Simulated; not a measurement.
# O8Cd2H2, r2SCAN: a self-consistent calculation at fixed positions

Program: an electronic-structure code (development build), plane waves with its own PAW datasets. The cell is disordered. It was generated, and needn't be a real material.

## Input

Lengths are in Å, energies in eV and positions fractional. Keys for the starting density, mixing and convergence are left out.

```yaml
crystal:
  lattice:
    - [4.954702, 0.183041, -0.164758]
    - [0.995997, 6.200094, 0.363848]
    - [0.209328, -0.435992, 4.487364]
  atoms:
    - { symbol: O, position: [0.30029, 0.115037, 0.473054] }
    - { symbol: O, position: [0.650007, 0.102301, 0.221679] }
    - { symbol: O, position: [0.900328, 0.820562, 0.342733] }
    - { symbol: O, position: [0.50775, 0.80028, 0.466904] }
    - { symbol: O, position: [0.188198, 0.958757, 0.102285] }
    - { symbol: O, position: [0.575756, 0.173089, 0.786252] }
    - { symbol: O, position: [0.975789, 0.022404, 0.684021] }
    - { symbol: O, position: [0.782001, 0.815495, 0.90903] }
    - { symbol: Cd, position: [0.879348, 0.443175, 0.586438] }
    - { symbol: Cd, position: [0.31751, 0.523562, 0.085963] }
    - { symbol: H, position: [0.784505, 0.569502, 0.094099] }
    - { symbol: H, position: [0.398083, 0.565447, 0.587189] }
kpoints:
  mp_grid: { grid: [4, 3, 4], shift: [0.5, 0.5, 0.5] }
magnetization:
  spin_polarized: false
scf:
  occupations: { method: fermi_dirac }
  lower_state_search: "off"
hamiltonian:
  pseudopotentials: { kind: paw }
  xc: r2scan
total_charge: -1
basis:
  ecutwfc: 500
```

## Result

- Free energy: -21072.1940 eV per cell, -1756.0162 eV per atom (its zero depends on the PAW datasets)
- Energy extrapolated to zero smearing: -21072.0825 eV per cell
- Valence electrons: 91
- k-points at the start of the run: 24
- Spin: not polarised

Electrons near each atom are the smooth valence density's integral over a sphere (radii in Å: O 0.95, Cd 1.40, H 0.66). The spheres may overlap, only waves up to 11 Å⁻¹ are summed, and the values aren't ionic charges.

| Atom | Electrons |
|---|---|
| O 1 | 5.21 |
| O 2 | 5.22 |
| O 3 | 5.22 |
| O 4 | 5.27 |
| O 5 | 5.21 |
| O 6 | 5.26 |
| O 7 | 5.22 |
| O 8 | 5.25 |
| Cd 9 | 18.47 |
| Cd 10 | 18.47 |
| H 11 | 0.52 |
| H 12 | 0.53 |

Long-wave Fourier components of the smooth valence density, as its integral over the cell times exp(-iG·r), in electrons:

| h k l | d, Å | Re | Im |
|---|---|---|---|
| 0 1 0 | 6.169 | -7.36 | 1.27 |
| 1 0 0 | 4.867 | 2.50 | 2.68 |
| 0 0 1 | 4.511 | -4.39 | -1.80 |
| 1 1 0 | 4.240 | -1.20 | 5.31 |
| 0 1 -1 | 3.700 | -10.2 | 7.44 |
| 0 1 1 | 3.586 | 5.98 | 4.86 |
| 1 -1 0 | 3.506 | -3.03 | 2.65 |
| 1 0 1 | 3.335 | -24.2 | -6.53 |
| 1 0 -1 | 3.283 | 3.00 | -23.0 |
| 1 1 -1 | 3.103 | 2.87 | 29.2 |
| 0 2 0 | 3.084 | 22.0 | 2.02 |
| 1 1 1 | 3.076 | 24.3 | 20.2 |
| 1 2 0 | 2.868 | -2.02 | 2.49 |
| 1 -1 1 | 2.810 | 17.7 | 6.65 |

This state isn't known to be the ground state.
